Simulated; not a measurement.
# NH2, PBE: a self-consistent calculation at fixed positions

Program: an electronic-structure code (development build), plane waves with its own PAW datasets. The system is an isolated atom, molecule or cluster in a periodic box.

## Input

Lengths are in Å, energies in eV and positions fractional. Keys for the starting density, mixing and convergence are left out.

```yaml
crystal:
  lattice:
    - [10.301481, 0.0, 0.0]
    - [0.0, 11.232947, 0.0]
    - [0.0, 0.0, 10.447752]
  atoms:
    - { symbol: "N", position: [0.464191718, 0.489635333, 0.473537391], spin: 1.0 }
    - { symbol: H, position: [0.510162773, 0.442951814, 0.552660154], spin: 0.0 }
    - { symbol: H, position: [0.535808282, 0.557048186, 0.447339846], spin: 0.0 }
kpoints:
  mp_grid: { grid: [1, 1, 1], shift: [0.0, 0.0, 0.0] }
magnetization:
  spin_polarized: true
scf:
  occupations: { method: fermi_dirac }
hamiltonian:
  pseudopotentials: { kind: paw }
  xc: pbe
basis:
  ecutwfc: 420
```

## Result

- Free energy: -414.0236 eV per cell, -138.0079 eV per atom (its zero depends on the PAW datasets)
- Energy extrapolated to zero smearing: -414.0236 eV per cell
- Valence electrons: 7
- k-points at the start of the run: 1
- Spin: collinear
- Total spin moment of the cell: about 1.0 μB

Electrons near each atom are the smooth valence density's integral over a sphere (radii in Å: N 1.02, H 0.66). The spheres may overlap, only waves up to 11 Å⁻¹ are summed, and the values aren't ionic charges. The spin moments are the program's own, from other spheres that don't overlap.

| Atom | Electrons | Spin moment, μB |
|---|---|---|
| N 1 | 4.82 | 0.28 |
| H 2 | 0.85 | -0.01 |
| H 3 | 0.84 | -0.01 |

Long-wave Fourier components of the smooth valence density, as its integral over the cell times exp(-iG·r), in electrons:

| h k l | d, Å | Re | Im |
|---|---|---|---|
| 0 1 0 | 11.233 | -6.66 | -0.35 |
| 0 0 1 | 10.448 | -6.57 | -0.88 |
| 1 0 0 | 10.302 | -6.54 | -0.97 |
| 0 1 1 | 7.650 | 6.36 | 1.17 |
| 0 1 -1 | 7.650 | 6.16 | -0.52 |
| 1 1 0 | 7.592 | 6.10 | 1.27 |
| 1 -1 0 | 7.592 | 6.35 | 0.62 |
| 1 0 1 | 7.335 | 5.97 | 1.72 |
| 1 0 -1 | 7.335 | 6.32 | 0.11 |
| 1 1 1 | 6.142 | -5.67 | -1.94 |
| 1 1 -1 | 6.142 | -5.81 | -0.46 |
| 1 -1 1 | 6.142 | -5.70 | -1.39 |
| 1 -1 -1 | 6.142 | -6.24 | 0.23 |
| 0 2 0 | 5.617 | 5.75 | 0.62 |

This state isn't known to be the ground state.
